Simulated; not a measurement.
# Rb2Li2Cr2F8, a composed functional +U: a self-consistent calculation at fixed positions

Program: an electronic-structure code (development build), plane waves with its own PAW datasets. The cell is a known structure type with other elements put in, then strained and with its atoms displaced. It was generated, and needn't be a real material.

## Input

Lengths are in Å, energies in eV and positions fractional. Keys for the starting density, mixing and convergence are left out.

```yaml
crystal:
  lattice:
    - [5.854894, -0.182439, 0.063387]
    - [-3.085445, 4.965888, -0.070826]
    - [0.107658, -0.076744, 9.852446]
  atoms:
    - { symbol: Rb, position: [0.99948, 0.987572, 0.005206] }
    - { symbol: Rb, position: [0.002202, 0.002197, 0.492615] }
    - { symbol: Li, position: [0.341159, 0.666889, 0.175376] }
    - { symbol: Li, position: [0.649025, 0.322465, 0.680413] }
    - { symbol: Cr, position: [0.320934, 0.659609, 0.798654] }
    - { symbol: Cr, position: [0.681854, 0.339866, 0.290918] }
    - { symbol: F, position: [0.348442, 0.653073, 0.976338] }
    - { symbol: F, position: [0.678834, 0.339584, 0.473444] }
    - { symbol: F, position: [0.379157, 0.333516, 0.236672] }
    - { symbol: F, position: [0.649501, 0.040012, 0.240455] }
    - { symbol: F, position: [0.96879, 0.639258, 0.228626] }
    - { symbol: F, position: [0.341366, 0.378343, 0.740904] }
    - { symbol: F, position: [0.044727, 0.642402, 0.739661] }
    - { symbol: F, position: [0.602722, 0.957365, 0.744394] }
kpoints:
  mp_grid: { grid: [4, 4, 2], shift: [0.0, 0.0, 0.0] }
magnetization:
  spin_polarized: false
scf:
  occupations: { method: fermi_dirac }
  lower_state_search: "off"
hamiltonian:
  pseudopotentials: { kind: paw }
  xc: { exchange: r2scan, correlation: pbesol }
  hubbard:
    projectors: all-electron-ortho-atomic
    sites: [{ species: Cr, l: d, u_eff: 2.37 }]
basis:
  ecutwfc: 500
```

## Result

- Free energy: -20248.4109 eV per cell, -1446.3151 eV per atom (its zero depends on the PAW datasets)
- Energy extrapolated to zero smearing: -20248.3717 eV per cell
- Valence electrons: 108
- k-points at the start of the run: 20
- Spin: not polarised

Electrons near each atom are the smooth valence density's integral over a sphere (radii in Å: Rb 1.40, Li 1.40, Cr 1.40, F 0.96). The spheres may overlap, only waves up to 11 Å⁻¹ are summed, and the values aren't ionic charges.

| Atom | Electrons |
|---|---|
| Rb 1 | 7.44 |
| Rb 2 | 7.44 |
| Li 3 | 2.88 |
| Li 4 | 2.80 |
| Cr 5 | 15.87 |
| Cr 6 | 15.31 |
| F 7 | 6.84 |
| F 8 | 6.82 |
| F 9 | 6.79 |
| F 10 | 6.85 |
| F 11 | 6.84 |
| F 12 | 6.81 |
| F 13 | 6.87 |
| F 14 | 6.86 |

Eigenvalues of the Hubbard occupation matrices (for one spin):

- Cr 5 3d: 0.12 0.13 0.15 0.93 0.97
- Cr 6 3d: 0.11 0.12 0.13 0.97 0.99

Long-wave Fourier components of the smooth valence density, as its integral over the cell times exp(-iG·r), in electrons:

| h k l | d, Å | Re | Im |
|---|---|---|---|
| 0 0 1 | 9.850 | 1.56 | -0.86 |
| 1 -1 0 | 5.157 | -12.3 | -0.28 |
| 0 0 2 | 4.925 | -36.2 | 7.38 |
| 1 0 0 | 4.877 | -11.0 | -0.85 |
| 0 1 0 | 4.867 | -12.8 | 0.14 |
| 1 -1 1 | 4.619 | -22.2 | 16.4 |
| 1 -1 -1 | 4.520 | 23.9 | 18.4 |
| 0 1 -1 | 4.389 | 20.2 | 19.8 |
| 1 0 1 | 4.388 | 22.4 | -18.7 |
| 1 0 -1 | 4.353 | -24.3 | -16.6 |
| 0 1 1 | 4.338 | -21.7 | 16.3 |
| 1 -1 2 | 3.610 | 18.2 | -4.49 |
| 1 -1 -2 | 3.516 | 21.6 | 6.34 |
| 0 1 -2 | 3.488 | 17.1 | 5.84 |

This state isn't known to be the ground state.
